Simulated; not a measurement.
# CoCl3Cs, r2SCAN +U: a self-consistent calculation at fixed positions

Program: an electronic-structure code (development build), plane waves with its own PAW datasets. The cell is a known structure type with other elements put in, at an estimated volume. It was generated, and needn't be a real material.

## Input

Lengths are in Å, energies in eV and positions fractional. Keys for the starting density, mixing and convergence are left out.

```yaml
crystal:
  lattice:
    - [4.99615377, 0.0, 0.0]
    - [0.0, 4.99615377, 0.0]
    - [0.0, 0.0, 4.99615377]
  atoms:
    - { symbol: Co, position: [0.0, 0.0, 0.0], spin: 3.0 }
    - { symbol: Cl, position: [0.5, 0.0, 0.0] }
    - { symbol: Cl, position: [0.0, 0.5, 0.0] }
    - { symbol: Cl, position: [0.0, 0.0, 0.5] }
    - { symbol: Cs, position: [0.5, 0.5, 0.5] }
kpoints:
  mp_grid: { grid: [4, 4, 4], shift: [0.5, 0.5, 0.5] }
magnetization:
  spin_polarized: true
scf:
  occupations: { method: fermi_dirac, width: 0.0496 }
hamiltonian:
  pseudopotentials: { kind: paw }
  xc: r2scan
  hubbard:
    projectors: all-electron-ortho-atomic
    sites: [{ species: Co, l: d, u_eff: 6.88 }]
basis:
  ecutwfc: 500
```

## Result

- Free energy: -14074.7955 eV per cell, -2814.9591 eV per atom (its zero depends on the PAW datasets)
- Energy extrapolated to zero smearing: -14074.7955 eV per cell
- Valence electrons: 47
- k-points at the start of the run: 32 (the crystal's symmetry wasn't imposed)
- Spin: collinear
- Total spin moment of the cell: about 3.0 μB

Electrons near each atom are the smooth valence density's integral over a sphere (radii in Å: Co 1.39, Cl 1.28, Cs 1.40). The spheres may overlap, only waves up to 11 Å⁻¹ are summed, and the values aren't ionic charges. The spin moments are the program's own, from other spheres that don't overlap.

| Atom | Electrons | Spin moment, μB |
|---|---|---|
| Co 1 | 15.80 | 2.82 |
| Cl 2 | 6.29 | 0.03 |
| Cl 3 | 6.29 | 0.03 |
| Cl 4 | 6.29 | 0.03 |
| Cs 5 | 6.74 | 0.00 |

Eigenvalues of the Hubbard occupation matrices (spin up; spin down):

- Co 1 3d: 1.00 1.00 1.00 1.00 1.00; 0.02 0.07 0.07 1.00 1.00

Long-wave Fourier components of the smooth valence density, as the integral over the cell of the density times exp(-iG·r), in electrons:

| h k l | d, Å | Re | Im |
|---|---|---|---|
| 0 0 1 | 4.996 | 14.4 | 0.00 |
| 0 1 0 | 4.996 | 14.4 | 0.00 |
| 1 0 0 | 4.996 | 14.4 | 0.00 |
| 0 1 1 | 3.533 | 12.8 | 0.00 |
| 0 1 -1 | 3.533 | 12.8 | 0.00 |
| 1 0 1 | 3.533 | 12.8 | 0.00 |
| 1 0 -1 | 3.533 | 12.8 | 0.00 |
| 1 1 0 | 3.533 | 12.8 | 0.00 |
| 1 -1 0 | 3.533 | 12.8 | 0.00 |
| 1 1 1 | 2.885 | -0.65 | 0.00 |
| 1 1 -1 | 2.885 | -0.65 | 0.00 |
| 1 -1 1 | 2.885 | -0.65 | 0.00 |
| 1 -1 -1 | 2.885 | -0.64 | 0.00 |
| 0 0 2 | 2.498 | 20.7 | 0.00 |

This state isn't known to be the ground state.
